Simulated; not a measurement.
# N4H8MnCl2, r2SCAN: a self-consistent calculation at fixed positions

Program: an electronic-structure code (development build), plane waves with its own PAW datasets. The cell is strained, with displaced atoms. It was generated, and needn't be a real material.

## Input

Lengths are in Å, energies in eV and positions fractional. Keys for the starting density, mixing and convergence are left out.

```yaml
crystal:
  lattice:
    - [4.397733, 3.960973, 0.044239]
    - [4.393068, -3.955686, -0.010704]
    - [1.094667, -0.027688, -3.89766]
  atoms:
    - { symbol: "N", position: [0.243552, 0.850084, 0.608032] }
    - { symbol: "N", position: [0.151692, 0.753698, 0.393028] }
    - { symbol: "N", position: [0.753082, 0.148879, 0.387274] }
    - { symbol: "N", position: [0.847286, 0.247563, 0.609536] }
    - { symbol: H, position: [0.330016, 0.987623, 0.478254] }
    - { symbol: H, position: [0.008411, 0.669951, 0.516419] }
    - { symbol: H, position: [0.671612, 0.013045, 0.515874] }
    - { symbol: H, position: [0.98602, 0.329605, 0.476314] }
    - { symbol: Mn, position: [0.00154, 0.999198, 0.997755] }
    - { symbol: Cl, position: [0.283372, 0.285071, 0.003954] }
    - { symbol: Cl, position: [0.717088, 0.715812, 0.998951] }
    - { symbol: H, position: [0.366316, 0.72677, 0.69941] }
    - { symbol: H, position: [0.272944, 0.635102, 0.292716] }
    - { symbol: H, position: [0.634046, 0.266298, 0.301697] }
    - { symbol: H, position: [0.728514, 0.367641, 0.696587] }
kpoints:
  mp_grid: { grid: [3, 3, 5], shift: [0.5, 0.5, 0.0] }
magnetization:
  spin_polarized: false
scf:
  occupations: { method: fermi_dirac }
  lower_state_search: "off"
hamiltonian:
  pseudopotentials: { kind: paw }
  xc: r2scan
basis:
  ecutwfc: 500
```

## Result

- Free energy: -7741.9983 eV per cell, -516.1332 eV per atom (its zero depends on the PAW datasets)
- Energy extrapolated to zero smearing: -7741.8727 eV per cell
- Valence electrons: 57
- k-points at the start of the run: 23
- Spin: not polarised

Electrons near each atom are the smooth valence density's integral over a sphere (radii in Å: N 1.02, H 0.66, Mn 1.40, Cl 1.28). The spheres may overlap, only waves up to 11 Å⁻¹ are summed, and the values aren't ionic charges.

| Atom | Electrons |
|---|---|
| N 1 | 5.69 |
| N 2 | 5.68 |
| N 3 | 5.68 |
| N 4 | 5.64 |
| H 5 | 1.00 |
| H 6 | 0.96 |
| H 7 | 1.04 |
| H 8 | 1.00 |
| Mn 9 | 14.39 |
| Cl 10 | 6.24 |
| Cl 11 | 6.24 |
| H 12 | 0.93 |
| H 13 | 0.93 |
| H 14 | 1.01 |
| H 15 | 0.97 |

Long-wave Fourier components of the smooth valence density, as its integral over the cell times exp(-iG·r), in electrons:

| h k l | d, Å | Re | Im |
|---|---|---|---|
| 1 0 0 | 5.798 | 16.0 | -0.07 |
| 0 1 0 | 5.770 | 15.9 | 0.08 |
| 1 1 0 | 4.236 | 17.7 | 0.08 |
| 1 -1 0 | 3.958 | 5.48 | -0.24 |
| 0 0 1 | 3.901 | 5.76 | -0.03 |
| 0 1 1 | 3.565 | 6.00 | 0.06 |
| 1 0 1 | 3.531 | 6.17 | 0.14 |
| 1 1 1 | 3.349 | 1.24 | 0.19 |
| 1 0 -1 | 3.006 | 5.10 | -0.29 |
| 0 1 -1 | 2.978 | 5.12 | -0.05 |
| 2 0 0 | 2.899 | -5.45 | -0.28 |
| 0 2 0 | 2.885 | -5.11 | 0.12 |
| 1 -1 -1 | 2.799 | 25.4 | -0.17 |
| 1 -1 1 | 2.759 | 25.3 | 0.15 |

This state isn't known to be the ground state.
